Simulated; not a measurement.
# Tl2Pd4, r2SCAN +U: a self-consistent calculation at fixed positions

Program: an electronic-structure code (development build), plane waves with its own PAW datasets. The cell is a known structure type with other elements put in, at an estimated volume. It was generated, and needn't be a real material.

## Input

Lengths are in Å, energies in eV and positions fractional. Keys for the starting density, mixing and convergence are left out.

```yaml
crystal:
  lattice:
    - [0.0, 3.73104928, 3.73104928]
    - [3.73104928, 0.0, 3.73104928]
    - [3.73104928, 3.73104928, 0.0]
  atoms:
    - { symbol: Tl, position: [0.0, 0.0, 0.0], spin: 0.0 }
    - { symbol: Tl, position: [0.25, 0.25, 0.25], spin: 0.0 }
    - { symbol: Pd, position: [0.625, 0.625, 0.625], spin: 1.0 }
    - { symbol: Pd, position: [0.125, 0.625, 0.625], spin: 1.0 }
    - { symbol: Pd, position: [0.625, 0.625, 0.125], spin: 1.0 }
    - { symbol: Pd, position: [0.625, 0.125, 0.625], spin: 1.0 }
kpoints:
  mp_grid: { grid: [4, 4, 4], shift: [0.0, 0.0, 0.0] }
magnetization:
  spin_polarized: true
scf:
  occupations: { method: fermi_dirac, width: 0.0325 }
  lower_state_search: "off"
hamiltonian:
  pseudopotentials: { kind: paw }
  xc: r2scan
  hubbard:
    projectors: all-electron-ortho-atomic
    sites: [{ species: Pd, l: d, u_eff: 0.58 }]
basis:
  ecutwfc: 500
```

## Result

- Free energy: -50859.8104 eV per cell, -8476.6351 eV per atom (its zero depends on the PAW datasets)
- Energy extrapolated to zero smearing: -50859.8000 eV per cell
- Valence electrons: 98
- k-points at the start of the run: 8
- Spin: collinear, with every site's spin moment under 0.01 μB

Electrons near each atom are the smooth valence density's integral over a sphere (radii in Å: Tl 1.40, Pd 1.40). The spheres may overlap, only waves up to 11 Å⁻¹ are summed, and the values aren't ionic charges.

| Atom | Electrons |
|---|---|
| Tl 1 | 11.31 |
| Tl 2 | 11.31 |
| Pd 3 | 17.49 |
| Pd 4 | 17.49 |
| Pd 5 | 17.49 |
| Pd 6 | 17.49 |

Long-wave Fourier components of the smooth valence density, as its integral over the cell times exp(-iG·r), in electrons:

| h k l | d, Å | Re | Im |
|---|---|---|---|
| 0 1 0 | 4.308 | -11.2 | 11.2 |
| 1 0 0 | 4.308 | -11.2 | 11.2 |
| 1 1 1 | 4.308 | -11.2 | -11.2 |
| 0 0 1 | 4.308 | -11.2 | 11.2 |
| 0 1 -1 | 2.638 | 11.8 | 0.00 |
| 1 0 -1 | 2.638 | 11.8 | 0.00 |
| 1 2 1 | 2.638 | 11.8 | 0.00 |
| 1 -1 0 | 2.638 | 11.8 | 0.00 |
| 2 1 1 | 2.638 | 11.8 | 0.00 |
| 1 1 2 | 2.638 | 11.8 | 0.00 |
| 1 2 0 | 2.250 | 17.1 | 17.1 |
| 2 1 0 | 2.250 | 17.1 | 17.1 |
| 2 2 1 | 2.250 | 17.1 | -17.1 |
| 0 2 1 | 2.250 | 17.1 | 17.1 |

This state isn't known to be the ground state.
